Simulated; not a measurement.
# Ga2B2O6, HSE06: a self-consistent calculation at fixed positions

Program: an electronic-structure code (development build), plane waves with its own PAW datasets. The cell is strained, with displaced atoms. It was generated, and needn't be a real material.

## Input

Lengths are in Å, energies in eV and positions fractional. Keys for the starting density, mixing and convergence are left out.

```yaml
crystal:
  lattice:
    - [2.295378, 3.91254, 0.010986]
    - [-2.323352, 3.928691, 0.041102]
    - [-0.021843, -2.58262, 4.797391]
  atoms:
    - { symbol: Ga, position: [0.005177, 0.999226, 0.999662] }
    - { symbol: Ga, position: [0.51012, 0.495592, 0.50314] }
    - { symbol: B, position: [0.253755, 0.249707, 0.749876] }
    - { symbol: B, position: [0.74585, 0.753304, 0.252611] }
    - { symbol: O, position: [0.551837, 0.243531, 0.745443] }
    - { symbol: O, position: [0.938859, 0.551457, 0.741953] }
    - { symbol: O, position: [0.257913, 0.943138, 0.74836] }
    - { symbol: O, position: [0.450393, 0.749339, 0.250154] }
    - { symbol: O, position: [0.054532, 0.449169, 0.250586] }
    - { symbol: O, position: [0.761179, 0.048267, 0.250402] }
kpoints:
  mp_grid: { grid: [3, 3, 3], shift: [0, 0, 0] }
magnetization:
  spin_polarized: false
scf:
  occupations: { method: fermi_dirac, width: 0.0582 }
hamiltonian:
  pseudopotentials: { kind: paw }
  xc: hse06
basis:
  ecutwfc: 420
```

## Result

The hybrid ran on the mesh above. Its free energy and density were then corrected to a 5×5×4 mesh, by adding the change that a PBE run showed between the two meshes.

- Free energy: -11289.0956 eV per cell, -1128.9096 eV per atom (its zero depends on the PAW datasets)
- Valence electrons: 68
- k-points at the start of the run: 14
- Spin: not polarised

Electrons near each atom are the smooth valence density's integral over a sphere (radii in Å: Ga 1.40, B 1.15, O 0.95). The spheres may overlap, only waves up to 11 Å⁻¹ are summed, and the values aren't ionic charges.

| Atom | Electrons |
|---|---|
| Ga 1 | 12.57 |
| Ga 2 | 12.70 |
| B 3 | 5.21 |
| B 4 | 5.28 |
| O 5 | 6.00 |
| O 6 | 5.93 |
| O 7 | 5.96 |
| O 8 | 6.00 |
| O 9 | 5.93 |
| O 10 | 5.96 |

Long-wave Fourier components of the smooth valence density, as its integral over the cell times exp(-iG·r), in electrons:

| h k l | d, Å | Re | Im |
|---|---|---|---|
| 0 0 1 | 4.814 | -0.56 | 0.21 |
| 0 1 0 | 3.865 | 0.19 | 0.06 |
| 1 0 0 | 3.821 | -0.10 | 0.57 |
| 1 1 -1 | 3.771 | -0.04 | 0.23 |
| 1 0 -1 | 3.484 | 13.0 | -0.21 |
| 0 1 -1 | 3.467 | 13.0 | 0.39 |
| 1 1 0 | 3.464 | 12.7 | -0.84 |
| 0 1 1 | 2.702 | 22.0 | 0.27 |
| 1 0 1 | 2.664 | 21.3 | -1.58 |
| 1 1 -2 | 2.639 | 21.4 | -0.32 |
| 0 0 2 | 2.407 | -8.66 | -0.90 |
| 1 0 -2 | 2.340 | 0.01 | -0.16 |
| 1 1 1 | 2.340 | 0.36 | -0.15 |
| 0 1 -2 | 2.321 | -0.05 | -1.00 |

This state isn't known to be the ground state.
